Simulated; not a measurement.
# Nb2Rb2Br6, PBE: a self-consistent calculation at fixed positions

Program: an electronic-structure code (development build), plane waves with its own PAW datasets. The cell is a slab in vacuum. It was generated, and needn't be a real material.

## Input

Lengths are in Å, energies in eV and positions fractional. Keys for the starting density, mixing and convergence are left out.

```yaml
crystal:
  lattice:
    - [7.487572, 0.0, 0.0]
    - [-0.112818, -6.377542, 0.0]
    - [0.0, 0.0, 13.576833]
  atoms:
    - { symbol: Nb, position: [0.263464, 0.983787, 0.249034] }
    - { symbol: Nb, position: [0.265528, 0.501889, 0.243618] }
    - { symbol: Rb, position: [0.750809, 0.811093, 0.394861] }
    - { symbol: Rb, position: [0.728246, 0.215715, 0.063024] }
    - { symbol: Br, position: [0.056877, 0.25067, 0.299348] }
    - { symbol: Br, position: [0.004882, 0.736127, 0.169361] }
    - { symbol: Br, position: [0.275912, 0.261089, 0.087095] }
    - { symbol: Br, position: [0.508862, 0.808548, 0.17794] }
    - { symbol: Br, position: [0.533265, 0.247468, 0.348215] }
    - { symbol: Br, position: [0.252967, 0.764251, 0.38751] }
kpoints:
  mp_grid: { grid: [3, 3, 1], shift: [0.5, 0.5, 0.0] }
magnetization:
  spin_polarized: false
scf:
  occupations: { method: fermi_dirac }
  lower_state_search: "off"
hamiltonian:
  pseudopotentials: { kind: paw }
  xc: pbe
basis:
  ecutwfc: 420
```

## Result

- Free energy: -32345.2932 eV per cell, -3234.5293 eV per atom (its zero depends on the PAW datasets)
- Energy extrapolated to zero smearing: -32345.0934 eV per cell
- Valence electrons: 86
- k-points at the start of the run: 5
- Spin: not polarised

Electrons near each atom are the smooth valence density's integral over a sphere (radii in Å: Nb 1.40, Rb 1.40, Br 1.40). The spheres may overlap, only waves up to 11 Å⁻¹ are summed, and the values aren't ionic charges.

| Atom | Electrons |
|---|---|
| Nb 1 | 11.68 |
| Nb 2 | 11.48 |
| Rb 3 | 7.44 |
| Rb 4 | 7.42 |
| Br 5 | 6.41 |
| Br 6 | 6.14 |
| Br 7 | 6.15 |
| Br 8 | 6.28 |
| Br 9 | 6.07 |
| Br 10 | 6.33 |

Long-wave Fourier components of the smooth valence density, as its integral over the cell times exp(-iG·r), in electrons:

| h k l | d, Å | Re | Im |
|---|---|---|---|
| 0 0 1 | 13.577 | 2.58 | -65.4 |
| 1 0 0 | 7.486 | -4.53 | -21.0 |
| 0 0 2 | 6.788 | -25.4 | 0.76 |
| 1 0 1 | 6.556 | -22.1 | 2.38 |
| 1 0 -1 | 6.556 | 22.7 | -2.77 |
| 0 1 0 | 6.378 | 5.91 | 0.46 |
| 0 1 1 | 5.772 | 1.79 | -13.9 |
| 0 1 -1 | 5.772 | -4.09 | -6.53 |
| 1 0 2 | 5.029 | -2.97 | 22.7 |
| 1 0 -2 | 5.029 | 0.90 | 24.5 |
| 1 -1 0 | 4.898 | -2.97 | 1.65 |
| 1 1 0 | 4.813 | -1.75 | 5.90 |
| 0 1 2 | 4.648 | -3.24 | -3.56 |
| 0 1 -2 | 4.648 | 4.32 | -7.00 |

This state isn't known to be the ground state.
